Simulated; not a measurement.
# ErAg2, PBE: a self-consistent calculation at fixed positions

Program: an electronic-structure code (development build), plane waves with its own PAW datasets. The cell is strained, with displaced atoms. It was generated, and needn't be a real material.

## Input

Lengths are in Å, energies in eV and positions fractional. Keys for the starting density, mixing and convergence are left out.

```yaml
crystal:
  lattice:
    - [-0.008703, 3.793456, 0.007582]
    - [3.68872, -0.008703, 0.027481]
    - [1.805699, 1.88291, -4.585083]
  atoms:
    - { symbol: Er, position: [0.015008, 0.99274, 0.046484] }
    - { symbol: Ag, position: [0.264812, 0.359831, 0.358045] }
    - { symbol: Ag, position: [0.74319, 0.70604, 0.663041] }
kpoints:
  mp_grid: { grid: [5, 5, 4], shift: [0.0, 0.5, 0.0] }
magnetization:
  spin_polarized: false
scf:
  occupations: { method: fermi_dirac }
  lower_state_search: "off"
hamiltonian:
  pseudopotentials: { kind: paw }
  xc: pbe
basis:
  ecutwfc: 420
```

## Result

- Free energy: -27267.6001 eV per cell, -9089.2000 eV per atom (its zero depends on the PAW datasets)
- Energy extrapolated to zero smearing: -27267.3048 eV per cell
- Valence electrons: 60
- k-points at the start of the run: 51
- Spin: not polarised

Electrons near each atom are the smooth valence density's integral over a sphere (radii in Å: Er 1.40, Ag 1.40). The spheres may overlap, only waves up to 11 Å⁻¹ are summed, and the values aren't ionic charges.

| Atom | Electrons |
|---|---|
| Er 1 | 20.06 |
| Ag 2 | 18.18 |
| Ag 3 | 18.13 |

Long-wave Fourier components of the smooth valence density, as its integral over the cell times exp(-iG·r), in electrons:

| h k l | d, Å | Re | Im |
|---|---|---|---|
| 0 0 1 | 4.602 | -0.95 | -3.97 |
| 1 0 0 | 3.512 | 14.0 | -1.45 |
| 1 0 1 | 3.502 | -6.92 | -4.04 |
| 0 1 0 | 3.442 | 3.16 | 3.38 |
| 0 1 1 | 3.406 | 3.08 | -0.44 |
| 1 -1 0 | 2.651 | 33.7 | 1.91 |
| 1 1 1 | 2.638 | 32.5 | -10.6 |
| 1 0 -1 | 2.390 | 29.7 | 3.13 |
| 1 0 2 | 2.381 | 29.0 | -10.7 |
| 0 1 -1 | 2.376 | 31.7 | 1.18 |
| 0 1 2 | 2.342 | 29.2 | -12.8 |
| 1 -1 1 | 2.305 | 7.02 | -5.44 |
| 1 1 0 | 2.302 | -4.45 | 3.31 |
| 0 0 2 | 2.301 | 3.23 | -5.70 |

This state isn't known to be the ground state.
